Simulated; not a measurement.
# Pb2Tl4Hf2Se8, r2SCAN: a self-consistent calculation at fixed positions

Program: an electronic-structure code (development build), plane waves with its own PAW datasets. The cell is a slab in vacuum. It was generated, and needn't be a real material.

## Input

Lengths are in Å, energies in eV and positions fractional. Keys for the starting density, mixing and convergence are left out.

```yaml
crystal:
  lattice:
    - [7.068719, 0.0, 0.0]
    - [2.519068, -8.620315, 0.0]
    - [0.0, 0.0, 23.42486847]
  atoms:
    - { symbol: Pb, position: [0.828711, 0.889395, 0.4060858] }
    - { symbol: Pb, position: [0.424835, 0.540559, 0.65002787] }
    - { symbol: Tl, position: [0.804475, 0.381507, 0.41462539] }
    - { symbol: Tl, position: [0.874134, 0.157152, 0.57868338] }
    - { symbol: Tl, position: [0.358468, 0.088405, 0.64989919] }
    - { symbol: Tl, position: [0.348233, 0.262032, 0.49465775] }
    - { symbol: Hf, position: [0.926821, 0.651937, 0.57200407] }
    - { symbol: Hf, position: [0.330564, 0.748787, 0.50195829] }
    - { symbol: Se, position: [0.203595, 0.833229, 0.60551309] }
    - { symbol: Se, position: [0.607039, 0.516219, 0.54289566] }
    - { symbol: Se, position: [0.071295, 0.62383, 0.47541746] }
    - { symbol: Se, position: [0.620933, 0.916997, 0.53306077] }
    - { symbol: Se, position: [0.581022, 0.202806, 0.34997213] }
    - { symbol: Se, position: [0.107514, 0.423825, 0.61226823] }
    - { symbol: Se, position: [0.493934, 0.719201, 0.39898041] }
    - { symbol: Se, position: [0.112664, 0.056248, 0.45985599] }
kpoints:
  mp_grid: { grid: [3, 2, 1], shift: [0.5, 0.0, 0.0] }
magnetization:
  spin_polarized: false
scf:
  occupations: { method: fermi_dirac }
hamiltonian:
  pseudopotentials: { kind: paw }
  xc: r2scan
basis:
  ecutwfc: 500
```

## Result

- Free energy: -144975.4191 eV per cell, -9060.9637 eV per atom (its zero depends on the PAW datasets)
- Energy extrapolated to zero smearing: -144975.3344 eV per cell
- Valence electrons: 260
- k-points at the start of the run: 4
- Spin: not polarised

Electrons near each atom are the smooth valence density's integral over a sphere (radii in Å: Pb 1.40, Tl 1.40, Hf 1.40, Se 1.40). The spheres may overlap, only waves up to 11 Å⁻¹ are summed, and the values aren't ionic charges.

| Atom | Electrons |
|---|---|
| Pb 1 | 11.77 |
| Pb 2 | 11.89 |
| Tl 3 | 11.16 |
| Tl 4 | 11.15 |
| Tl 5 | 11.15 |
| Tl 6 | 11.17 |
| Hf 7 | 23.99 |
| Hf 8 | 23.90 |
| Se 9 | 15.11 |
| Se 10 | 15.10 |
| Se 11 | 15.27 |
| Se 12 | 14.99 |
| Se 13 | 14.76 |
| Se 14 | 15.28 |
| Se 15 | 14.94 |
| Se 16 | 14.93 |

Long-wave Fourier components of the smooth valence density, as its integral over the cell times exp(-iG·r), in electrons:

| h k l | d, Å | Re | Im |
|---|---|---|---|
| 0 0 1 | 23.425 | -220 | 23.1 |
| 0 0 2 | 11.712 | 125 | -33.7 |
| 0 1 0 | 8.620 | -12.6 | 40.6 |
| 0 1 1 | 8.090 | 1.08 | -57.3 |
| 0 1 -1 | 8.090 | 21.2 | -27.5 |
| 0 0 3 | 7.808 | -29.8 | 28.9 |
| 0 1 2 | 6.943 | 6.91 | 65.5 |
| 0 1 -2 | 6.943 | -20.9 | 21.7 |
| 1 0 0 | 6.785 | -7.08 | -17.7 |
| 1 0 1 | 6.517 | 25.8 | 27.9 |
| 1 0 -1 | 6.517 | -26.7 | 1.94 |
| 1 1 0 | 6.252 | 10.2 | -1.09 |
| 1 1 1 | 6.040 | -5.61 | -4.82 |
| 1 1 -1 | 6.040 | -11.2 | 14.0 |

This state isn't known to be the ground state.
